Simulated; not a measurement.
# Hf2Fe2B4, PBE: a self-consistent calculation at fixed positions

Program: an electronic-structure code (development build), plane waves with its own PAW datasets. The cell is a known structure type with other elements put in, then strained and with its atoms displaced. It was generated, and needn't be a real material.

## Input

Lengths are in Å, energies in eV and positions fractional. Keys for the starting density, mixing and convergence are left out.

```yaml
crystal:
  lattice:
    - [3.602228, -0.00373, 0.006838]
    - [1.808859, -7.454118, -0.051263]
    - [-0.006693, -0.025775, -3.499929]
  atoms:
    - { symbol: Hf, position: [0.108093, 0.794381, 0.737512] }
    - { symbol: Hf, position: [0.891343, 0.205883, 0.251206] }
    - { symbol: Fe, position: [0.749988, 0.500098, 0.761967] }
    - { symbol: Fe, position: [0.243112, 0.49964, 0.245773] }
    - { symbol: B, position: [0.463717, 0.069167, 0.752696] }
    - { symbol: B, position: [0.534937, 0.925646, 0.253994] }
    - { symbol: B, position: [0.309281, 0.364195, 0.761084] }
    - { symbol: B, position: [0.672268, 0.632205, 0.241195] }
kpoints:
  mp_grid: { grid: [5, 3, 5], shift: [0.0, 0.0, 0.0] }
magnetization:
  spin_polarized: false
scf:
  occupations: { method: fermi_dirac }
  lower_state_search: "off"
hamiltonian:
  pseudopotentials: { kind: paw }
  xc: pbe
basis:
  ecutwfc: 420
```

## Result

- Free energy: -41031.0044 eV per cell, -5128.8755 eV per atom (its zero depends on the PAW datasets)
- Energy extrapolated to zero smearing: -41030.9165 eV per cell
- Valence electrons: 96
- k-points at the start of the run: 38
- Spin: not polarised

Electrons near each atom are the smooth valence density's integral over a sphere (radii in Å: Hf 1.40, Fe 1.40, B 1.15). The spheres may overlap, only waves up to 11 Å⁻¹ are summed, and the values aren't ionic charges.

| Atom | Electrons |
|---|---|
| Hf 1 | 23.89 |
| Hf 2 | 23.88 |
| Fe 3 | 16.70 |
| Fe 4 | 16.69 |
| B 5 | 2.65 |
| B 6 | 2.65 |
| B 7 | 3.07 |
| B 8 | 3.10 |

Long-wave Fourier components of the smooth valence density, as its integral over the cell times exp(-iG·r), in electrons:

| h k l | d, Å | Re | Im |
|---|---|---|---|
| 0 1 0 | 7.452 | -15.7 | 0.00 |
| 0 2 0 | 3.726 | -5.89 | 0.17 |
| 1 1 0 | 3.503 | 26.0 | -0.15 |
| 1 0 0 | 3.500 | 25.4 | -0.04 |
| 0 0 1 | 3.500 | -0.17 | -0.09 |
| 0 1 1 | 3.186 | -32.9 | -1.19 |
| 0 1 -1 | 3.150 | 29.1 | -1.37 |
| 1 2 0 | 2.919 | -10.1 | 0.15 |
| 1 -1 0 | 2.913 | -13.3 | 0.10 |
| 0 2 1 | 2.570 | -14.5 | -0.55 |
| 0 2 -1 | 2.532 | 18.6 | -0.64 |
| 0 3 0 | 2.484 | -40.5 | 0.08 |
| 1 0 -1 | 2.484 | -1.93 | 1.47 |
| 1 1 -1 | 2.476 | -1.88 | -1.36 |

This state isn't known to be the ground state.
